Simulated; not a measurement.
# Ru, PBE: a self-consistent calculation at fixed positions

Program: an electronic-structure code (development build), plane waves with its own PAW datasets. The system is an isolated atom, molecule or cluster in a periodic box.

## Input

Lengths are in Å, energies in eV and positions fractional. Keys for the starting density, mixing and convergence are left out.

```yaml
crystal:
  lattice:
    - [9.732218, 0.0, 0.0]
    - [0.0, 5.607815, 0.0]
    - [0.0, 0.0, 5.390134]
  atoms:
    - { symbol: Ru, position: [0.531776, 0.979793, 0.124392] }
kpoints:
  mp_grid: { grid: [1, 1, 1], shift: [0.0, 0.0, 0.0] }
magnetization:
  spin_polarized: false
scf:
  occupations: { method: fermi_dirac }
  lower_state_search: "off"
hamiltonian:
  pseudopotentials: { kind: paw }
  xc: pbe
basis:
  ecutwfc: 420
```

## Result

- Free energy: -5870.8110 eV per cell, -5870.8110 eV per atom (its zero depends on the PAW datasets)
- Energy extrapolated to zero smearing: -5870.4682 eV per cell
- Valence electrons: 16
- k-points at the start of the run: 1
- Spin: not polarised

Electrons near each atom are the smooth valence density's integral over a sphere (radii in Å: Ru 1.40). The spheres may overlap, only waves up to 11 Å⁻¹ are summed, and the values aren't ionic charges.

| Atom | Electrons |
|---|---|
| Ru 1 | 14.49 |

Long-wave Fourier components of the smooth valence density, as its integral over the cell times exp(-iG·r), in electrons:

| h k l | d, Å | Re | Im |
|---|---|---|---|
| 1 0 0 | 9.732 | -14.8 | 3.00 |
| 0 1 0 | 5.608 | 13.4 | 1.71 |
| 0 0 1 | 5.390 | 9.46 | -9.38 |
| 2 0 0 | 4.866 | 12.0 | -5.07 |
| 1 1 0 | 4.859 | -12.9 | 0.94 |
| 1 -1 0 | 4.859 | -12.2 | 4.14 |
| 1 0 1 | 4.715 | -7.07 | 10.6 |
| 1 0 -1 | 4.715 | -10.6 | -6.99 |
| 0 1 1 | 3.886 | 9.16 | -7.03 |
| 0 1 -1 | 3.886 | 7.10 | 9.11 |
| 2 1 0 | 3.675 | 10.9 | -3.04 |
| 2 -1 0 | 3.675 | 9.78 | -5.68 |
| 2 0 1 | 3.612 | 4.24 | -10.3 |
| 2 0 -1 | 3.612 | 10.4 | 4.17 |

This state isn't known to be the ground state.
